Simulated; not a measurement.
# Zn2Al4O8, r2SCAN: a self-consistent calculation at fixed positions

Program: an electronic-structure code (development build), plane waves with its own PAW datasets. The cell matches entry 9006257 of the Crystallography Open Database, at 1.034 times its volume per atom.

## Input

Lengths are in Å, energies in eV and positions fractional. Keys for the starting density, mixing and convergence are left out.

```yaml
crystal:
  lattice:
    - [0.0, 4.08915911, 4.08915911]
    - [4.08915911, 0.0, 4.08915911]
    - [4.08915911, 4.08915911, 0.0]
  atoms:
    - { symbol: Zn, position: [0.125, 0.125, 0.125] }
    - { symbol: Zn, position: [0.875, 0.875, 0.875] }
    - { symbol: Al, position: [0.5, 0.5, 0.5] }
    - { symbol: Al, position: [0.0, 0.5, 0.5] }
    - { symbol: Al, position: [0.5, 0.5, 0.0] }
    - { symbol: Al, position: [0.5, 0.0, 0.5] }
    - { symbol: O, position: [0.264, 0.264, 0.264] }
    - { symbol: O, position: [0.292, 0.736, 0.736] }
    - { symbol: O, position: [0.264, 0.264, 0.708] }
    - { symbol: O, position: [0.736, 0.292, 0.736] }
    - { symbol: O, position: [0.708, 0.264, 0.264] }
    - { symbol: O, position: [0.736, 0.736, 0.736] }
    - { symbol: O, position: [0.264, 0.708, 0.264] }
    - { symbol: O, position: [0.736, 0.736, 0.292] }
kpoints:
  mp_grid: { grid: [4, 4, 4], shift: [0.0, 0.0, 0.0] }
magnetization:
  spin_polarized: false
scf:
  occupations: { method: gaussian, width: 0.1532 }
  lower_state_search: "off"
hamiltonian:
  pseudopotentials: { kind: paw }
  xc: r2scan
basis:
  ecutwfc: 500
```

## Result

- Free energy: -13381.2822 eV per cell, -955.8059 eV per atom (its zero depends on the PAW datasets)
- Energy extrapolated to zero smearing: -13381.2822 eV per cell
- Valence electrons: 84
- k-points at the start of the run: 8
- Spin: not polarised

Electrons near each atom are the smooth valence density's integral over a sphere (radii in Å: Zn 1.40, Al 1.40, O 0.95). The spheres may overlap, only waves up to 11 Å⁻¹ are summed, and the values aren't ionic charges.

| Atom | Electrons |
|---|---|
| Zn 1 | 11.81 |
| Zn 2 | 11.81 |
| Al 3 | 3.59 |
| Al 4 | 3.59 |
| Al 5 | 3.59 |
| Al 6 | 3.59 |
| O 7 | 5.88 |
| O 8 | 5.88 |
| O 9 | 5.88 |
| O 10 | 5.88 |
| O 11 | 5.88 |
| O 12 | 5.88 |
| O 13 | 5.88 |
| O 14 | 5.88 |

Long-wave Fourier components of the smooth valence density, as its integral over the cell times exp(-iG·r), in electrons:

| h k l | d, Å | Re | Im |
|---|---|---|---|
| 0 0 1 | 4.722 | 5.70 | 0.00 |
| 0 1 0 | 4.722 | 5.70 | 0.00 |
| 1 0 0 | 4.722 | 5.70 | 0.00 |
| 1 1 1 | 4.722 | -5.70 | 0.00 |
| 0 1 -1 | 2.892 | 17.6 | 0.00 |
| 1 0 -1 | 2.892 | 17.6 | 0.00 |
| 1 1 2 | 2.892 | -17.6 | 0.00 |
| 1 -1 0 | 2.892 | 17.6 | 0.00 |
| 1 2 1 | 2.892 | -17.6 | 0.00 |
| 2 1 1 | 2.892 | -17.6 | 0.00 |
| 0 1 2 | 2.466 | -9.44 | 0.00 |
| 0 2 1 | 2.466 | -9.44 | 0.00 |
| 1 0 2 | 2.466 | -9.44 | 0.00 |
| 1 1 -1 | 2.466 | 9.44 | 0.00 |

This state isn't known to be the ground state.
